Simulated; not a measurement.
# UO2F2, a composed functional: a self-consistent calculation at fixed positions

Program: an electronic-structure code (development build), plane waves with its own PAW datasets. The cell matches entry 9009152 of the Crystallography Open Database, at 1.000 times its volume per atom.

## Input

Lengths are in Å, energies in eV and positions fractional. Keys for the starting density, mixing and convergence are left out.

```yaml
crystal:
  lattice:
    - [2.103, 1.21417, 5.23067]
    - [-2.103, 1.21417, 5.23067]
    - [0.0, -2.42834, 5.23067]
  atoms:
    - { symbol: U, position: [0.0, 0.0, 0.0] }
    - { symbol: O, position: [0.122, 0.122, 0.122] }
    - { symbol: O, position: [0.878, 0.878, 0.878] }
    - { symbol: F, position: [0.294, 0.294, 0.294] }
    - { symbol: F, position: [0.706, 0.706, 0.706] }
kpoints:
  mp_grid: { grid: [3, 3, 3], shift: [0, 0, 0] }
magnetization:
  spin_polarized: false
scf:
  occupations: { method: fermi_dirac }
hamiltonian:
  pseudopotentials: { kind: paw }
  xc:
    exchange: hjs_pbesol
    correlation: pbesol
    exx: { coeff: 0.225, omega: 0.165 }
basis:
  ecutwfc: 420
```

## Result

The hybrid ran on the mesh above. Its free energy and density were then corrected to a 5×5×5 mesh, by adding the change that a PBEsol run showed between the two meshes.

- Free energy: -16681.3905 eV per cell, -3336.2781 eV per atom (its zero depends on the PAW datasets)
- Valence electrons: 40
- k-points at the start of the run: 6
- Spin: not polarised

Electrons near each atom are the smooth valence density's integral over a sphere (radii in Å: U 1.40, O 0.95, F 0.96). The spheres may overlap, only waves up to 11 Å⁻¹ are summed, and the values aren't ionic charges.

| Atom | Electrons |
|---|---|
| U 1 | 11.21 |
| O 2 | 5.62 |
| O 3 | 5.62 |
| F 4 | 6.71 |
| F 5 | 6.71 |

Long-wave Fourier components of the smooth valence density, as the integral over the cell of the density times exp(-iG·r), in electrons:

| h k l | d, Å | Re | Im |
|---|---|---|---|
| 1 1 1 | 5.231 | 11.7 | 0.00 |
| 1 0 0 | 3.548 | 10.6 | 0.00 |
| 0 0 1 | 3.548 | 10.6 | 0.00 |
| 0 1 0 | 3.548 | 10.6 | 0.00 |
| 1 0 1 | 3.304 | -3.21 | 0.00 |
| 0 1 1 | 3.304 | -3.21 | 0.00 |
| 1 1 0 | 3.304 | -3.21 | 0.00 |
| 2 1 1 | 2.669 | 0.77 | 0.00 |
| 1 1 2 | 2.669 | 0.77 | 0.00 |
| 1 2 1 | 2.669 | 0.77 | 0.00 |
| 2 2 2 | 2.615 | 3.79 | 0.00 |
| 2 1 2 | 2.378 | -11.8 | 0.00 |
| 1 2 2 | 2.378 | -11.8 | 0.00 |
| 2 2 1 | 2.378 | -11.8 | 0.00 |

This state isn't known to be the ground state.
